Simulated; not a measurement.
# NiSi3P4, PBEsol: a self-consistent calculation at fixed positions

Program: an electronic-structure code (development build), plane waves with its own PAW datasets. The cell matches entry 1535789 of the Crystallography Open Database, at 1.046 times its volume per atom.

## Input

Lengths are in Å, energies in eV and positions fractional. Keys for the starting density, mixing and convergence are left out.

```yaml
crystal:
  lattice:
    - [0.0, 5.237818, 0.0]
    - [5.237818, 0.0, 0.0]
    - [2.618909, 2.618909, -5.253248]
  atoms:
    - { symbol: Ni, position: [0.0, 0.0, 0.0] }
    - { symbol: Si, position: [0.5, 0.5, 0.0] }
    - { symbol: P, position: [0.6386, 0.1242, 0.2372] }
    - { symbol: P, position: [0.8758, 0.8758, 0.7628] }
    - { symbol: P, position: [0.1242, 0.6386, 0.2372] }
    - { symbol: P, position: [0.3614, 0.3614, 0.7628] }
    - { symbol: Si, position: [0.25, 0.75, 0.5] }
    - { symbol: Si, position: [0.75, 0.25, 0.5] }
kpoints:
  mp_grid: { grid: [4, 4, 4], shift: [0.0, 0.0, 0.5] }
magnetization:
  spin_polarized: false
scf:
  occupations: { method: gaussian, width: 0.0731 }
  lower_state_search: "off"
hamiltonian:
  pseudopotentials: { kind: paw }
  xc: pbesol
basis:
  ecutwfc: 420
```

## Result

- Free energy: -10631.8024 eV per cell, -1328.9753 eV per atom (its zero depends on the PAW datasets)
- Energy extrapolated to zero smearing: -10631.8024 eV per cell
- Valence electrons: 50
- k-points at the start of the run: 11
- Spin: not polarised

Electrons near each atom are the smooth valence density's integral over a sphere (radii in Å: Ni 1.38, Si 1.40, P 1.39). The spheres may overlap, only waves up to 11 Å⁻¹ are summed, and the values aren't ionic charges.

| Atom | Electrons |
|---|---|
| Ni 1 | 18.23 |
| Si 2 | 3.69 |
| P 3 | 4.85 |
| P 4 | 4.85 |
| P 5 | 4.85 |
| P 6 | 4.85 |
| Si 7 | 3.57 |
| Si 8 | 3.57 |

Long-wave Fourier components of the smooth valence density, as its integral over the cell times exp(-iG·r), in electrons:

| h k l | d, Å | Re | Im |
|---|---|---|---|
| 0 0 1 | 5.253 | 14.9 | 0.00 |
| 0 1 0 | 4.688 | 14.1 | 0.00 |
| 0 1 1 | 4.688 | 14.1 | 0.00 |
| 1 0 0 | 4.688 | 14.1 | 0.00 |
| 1 0 1 | 4.688 | 14.1 | 0.00 |
| 1 1 1 | 3.704 | 13.4 | 0.00 |
| 1 -1 0 | 3.704 | 13.4 | 0.00 |
| 1 1 0 | 3.027 | 16.9 | 7.21 |
| 1 1 2 | 3.027 | 16.9 | -7.21 |
| 1 -1 1 | 3.027 | 16.9 | 7.21 |
| 1 -1 -1 | 3.027 | 16.9 | -7.21 |
| 0 1 2 | 2.911 | 12.4 | 0.00 |
| 0 1 -1 | 2.911 | 12.4 | 0.00 |
| 1 0 2 | 2.911 | 12.4 | 0.00 |

This state isn't known to be the ground state.
